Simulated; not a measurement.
# Cs2NaCrF6, PBEsol: a self-consistent calculation at fixed positions

Program: an electronic-structure code (development build), plane waves with its own PAW datasets. The cell is a known structure type with other elements put in, then strained and with its atoms displaced. It was generated, and needn't be a real material.

## Input

Lengths are in Å, energies in eV and positions fractional. Keys for the starting density, mixing and convergence are left out.

```yaml
crystal:
  lattice:
    - [-0.000682, 4.230796, 4.222795]
    - [4.229674, -0.002297, 4.22441]
    - [4.228105, 4.230843, -0.000728]
  atoms:
    - { symbol: Cs, position: [0.268201, 0.276338, 0.21668] }
    - { symbol: Cs, position: [0.731015, 0.732884, 0.760903] }
    - { symbol: Na, position: [0.537319, 0.500589, 0.437711] }
    - { symbol: Cr, position: [0.034319, 0.964886, 0.020037] }
    - { symbol: F, position: [0.765602, 0.215632, 0.21336] }
    - { symbol: F, position: [0.253882, 0.707213, 0.22593] }
    - { symbol: F, position: [0.220288, 0.734302, 0.774736] }
    - { symbol: F, position: [0.768628, 0.228516, 0.824971] }
    - { symbol: F, position: [0.241659, 0.228409, 0.72842] }
    - { symbol: F, position: [0.769854, 0.843062, 0.19546] }
kpoints:
  mp_grid: { grid: [4, 4, 4], shift: [0.0, 0.0, 0.0] }
magnetization:
  spin_polarized: false
scf:
  occupations: { method: fermi_dirac }
  lower_state_search: "off"
hamiltonian:
  pseudopotentials: { kind: paw }
  xc: pbesol
basis:
  ecutwfc: 420
```

## Result

- Free energy: -20806.6108 eV per cell, -2080.6611 eV per atom (its zero depends on the PAW datasets)
- Energy extrapolated to zero smearing: -20806.4088 eV per cell
- Valence electrons: 83
- k-points at the start of the run: 36
- Spin: not polarised

Electrons near each atom are the smooth valence density's integral over a sphere (radii in Å: Cs 1.40, Na 1.40, Cr 1.40, F 0.96). The spheres may overlap, only waves up to 11 Å⁻¹ are summed, and the values aren't ionic charges.

| Atom | Electrons |
|---|---|
| Cs 1 | 6.77 |
| Cs 2 | 6.74 |
| Na 3 | 8.42 |
| Cr 4 | 14.88 |
| F 5 | 6.74 |
| F 6 | 6.77 |
| F 7 | 6.69 |
| F 8 | 6.72 |
| F 9 | 6.69 |
| F 10 | 6.81 |

Long-wave Fourier components of the smooth valence density, as its integral over the cell times exp(-iG·r), in electrons:

| h k l | d, Å | Re | Im |
|---|---|---|---|
| 0 1 0 | 4.885 | 6.34 | 1.38 |
| 0 0 1 | 4.882 | 13.6 | -4.35 |
| 1 0 0 | 4.882 | 6.05 | -0.74 |
| 1 1 1 | 4.881 | 16.2 | -2.41 |
| 1 0 1 | 4.232 | 21.0 | 3.00 |
| 0 1 1 | 4.229 | 19.5 | 1.76 |
| 1 1 0 | 4.224 | 22.2 | 5.59 |
| 1 -1 0 | 2.992 | 9.90 | 0.92 |
| 1 1 2 | 2.991 | 12.8 | 2.86 |
| 0 1 -1 | 2.990 | 12.6 | 1.94 |
| 1 2 1 | 2.989 | 12.9 | 1.53 |
| 2 1 1 | 2.989 | 12.0 | 1.34 |
| 1 0 -1 | 2.988 | 10.1 | -1.28 |
| 1 -1 1 | 2.552 | 2.30 | -2.69 |

This state isn't known to be the ground state.
